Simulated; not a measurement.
# AlS5, revPBE: a self-consistent calculation at fixed positions

Program: an electronic-structure code (development build), plane waves with its own PAW datasets. The system is an isolated atom, molecule or cluster in a periodic box.

## Input

Lengths are in Å, energies in eV and positions fractional. Keys for the starting density, mixing and convergence are left out.

```yaml
crystal:
  lattice:
    - [10.046041, 0.0, 0.0]
    - [0.0, 10.117732, 0.0]
    - [0.0, 0.0, 10.28554]
  atoms:
    - { symbol: Al, position: [0.487013175, 0.488117835, 0.543515277] }
    - { symbol: S, position: [0.621788953, 0.384091747, 0.62572204] }
    - { symbol: S, position: [0.497571904, 0.514430798, 0.354249854] }
    - { symbol: S, position: [0.387186271, 0.613062141, 0.645750146] }
    - { symbol: S, position: [0.637304799, 0.639874729, 0.548457276] }
    - { symbol: S, position: [0.362695201, 0.360125271, 0.532707388] }
kpoints:
  mp_grid: { grid: [1, 1, 1], shift: [0.0, 0.0, 0.0] }
magnetization:
  spin_polarized: false
scf:
  occupations: { method: cold, width: 0.0133 }
  lower_state_search: "off"
hamiltonian:
  pseudopotentials: { kind: paw }
  xc: revpbe
total_charge: 1
basis:
  ecutwfc: 420
```

## Result

- Free energy: -5046.6692 eV per cell, -841.1115 eV per atom (its zero depends on the PAW datasets)
- Energy extrapolated to zero smearing: -5046.6661 eV per cell
- Valence electrons: 32
- k-points at the start of the run: 1
- Spin: not polarised

Electrons near each atom are the smooth valence density's integral over a sphere (radii in Å: Al 1.40, S 1.32). The spheres may overlap, only waves up to 11 Å⁻¹ are summed, and the values aren't ionic charges.

| Atom | Electrons |
|---|---|
| Al 1 | 5.21 |
| S 2 | 5.14 |
| S 3 | 5.09 |
| S 4 | 5.13 |
| S 5 | 4.94 |
| S 6 | 5.26 |

Long-wave Fourier components of the smooth valence density, as its integral over the cell times exp(-iG·r), in electrons:

| h k l | d, Å | Re | Im |
|---|---|---|---|
| 0 0 1 | 10.286 | -23.4 | 7.25 |
| 0 1 0 | 10.118 | -23.0 | 0.16 |
| 1 0 0 | 10.046 | -23.0 | -0.13 |
| 0 1 1 | 7.213 | 16.3 | -3.57 |
| 0 1 -1 | 7.213 | 16.7 | 4.40 |
| 1 0 1 | 7.187 | 16.3 | -3.97 |
| 1 0 -1 | 7.187 | 16.8 | 3.87 |
| 1 1 0 | 7.129 | 15.8 | -0.24 |
| 1 -1 0 | 7.129 | 18.4 | 0.48 |
| 1 1 1 | 5.859 | -9.30 | 3.42 |
| 1 1 -1 | 5.859 | -9.78 | -3.64 |
| 1 -1 1 | 5.859 | -14.5 | 0.30 |
| 1 -1 -1 | 5.859 | -14.5 | 0.00 |
| 0 0 2 | 5.143 | 7.02 | -9.47 |

This state isn't known to be the ground state.
